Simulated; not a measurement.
# Sn2Se6Mn4, PBE: a self-consistent calculation at fixed positions

Program: an electronic-structure code (development build), plane waves with its own PAW datasets. The cell is a known structure type with other elements put in, at an estimated volume. It was generated, and needn't be a real material.

## Input

Lengths are in Å, energies in eV and positions fractional. Keys for the starting density, mixing and convergence are left out.

```yaml
crystal:
  lattice:
    - [0.0, 7.319019, 0.0]
    - [6.352409, -3.659509, 0.0]
    - [4.055132, 0.0, -6.759568]
  atoms:
    - { symbol: Sn, position: [0.15932, 0.4856, 0.8429] }
    - { symbol: Sn, position: [0.32628, 0.4856, 0.3429] }
    - { symbol: Se, position: [0.18079, 0.20634, 0.7315] }
    - { symbol: Se, position: [0.02555, 0.20634, 0.2315] }
    - { symbol: Se, position: [0.53428, 0.86988, 0.7212] }
    - { symbol: Se, position: [0.3356, 0.86988, 0.2212] }
    - { symbol: Se, position: [0.85252, 0.53364, 0.7492] }
    - { symbol: Se, position: [0.68112, 0.53364, 0.2492] }
    - { symbol: Mn, position: [0.496, 0.122, 0.84] }
    - { symbol: Mn, position: [0.626, 0.122, 0.34] }
    - { symbol: Mn, position: [0.783, 0.744, 0.897] }
    - { symbol: Mn, position: [0.961, 0.744, 0.397] }
kpoints:
  mp_grid: { grid: [3, 4, 3], shift: [0.0, 0.0, 0.0] }
magnetization:
  spin_polarized: false
scf:
  occupations: { method: cold, width: 0.2223 }
  lower_state_search: "off"
hamiltonian:
  pseudopotentials: { kind: paw }
  xc: pbe
basis:
  ecutwfc: 420
```

## Result

- Free energy: -60451.2205 eV per cell, -5037.6017 eV per atom (its zero depends on the PAW datasets)
- Energy extrapolated to zero smearing: -60451.2569 eV per cell
- Valence electrons: 184
- k-points at the start of the run: 19
- Spin: not polarised

Electrons near each atom are the smooth valence density's integral over a sphere (radii in Å: Sn 1.40, Se 1.40, Mn 1.40). The spheres may overlap, only waves up to 11 Å⁻¹ are summed, and the values aren't ionic charges.

| Atom | Electrons |
|---|---|
| Sn 1 | 12.37 |
| Sn 2 | 12.37 |
| Se 3 | 15.01 |
| Se 4 | 15.01 |
| Se 5 | 15.09 |
| Se 6 | 15.09 |
| Se 7 | 15.17 |
| Se 8 | 15.17 |
| Mn 9 | 14.12 |
| Mn 10 | 14.12 |
| Mn 11 | 14.21 |
| Mn 12 | 14.21 |

Long-wave Fourier components of the smooth valence density, as its integral over the cell times exp(-iG·r), in electrons:

| h k l | d, Å | Re | Im |
|---|---|---|---|
| 1 -1 0 | 6.075 | -4.74 | -5.25 |
| 1 0 0 | 6.075 | -4.75 | 5.25 |
| 0 1 0 | 5.447 | -5.36 | 5.36 |
| 1 0 1 | 5.345 | -2.81 | 1.46 |
| 1 -1 -1 | 5.345 | 2.81 | 1.46 |
| 1 -1 1 | 3.986 | 1.12 | 1.48 |
| 1 0 -1 | 3.986 | -1.12 | 1.48 |
| 0 1 2 | 3.912 | -3.32 | 4.64 |
| 1 -2 -1 | 3.665 | 15.4 | -66.6 |
| 1 1 1 | 3.665 | -15.4 | -66.6 |
| 2 -1 0 | 3.659 | 68.0 | 0.00 |
| 1 0 2 | 3.396 | -1.63 | 4.20 |
| 1 -1 -2 | 3.396 | -1.63 | -4.20 |
| 0 0 2 | 3.380 | -78.1 | 43.9 |

This state isn't known to be the ground state.
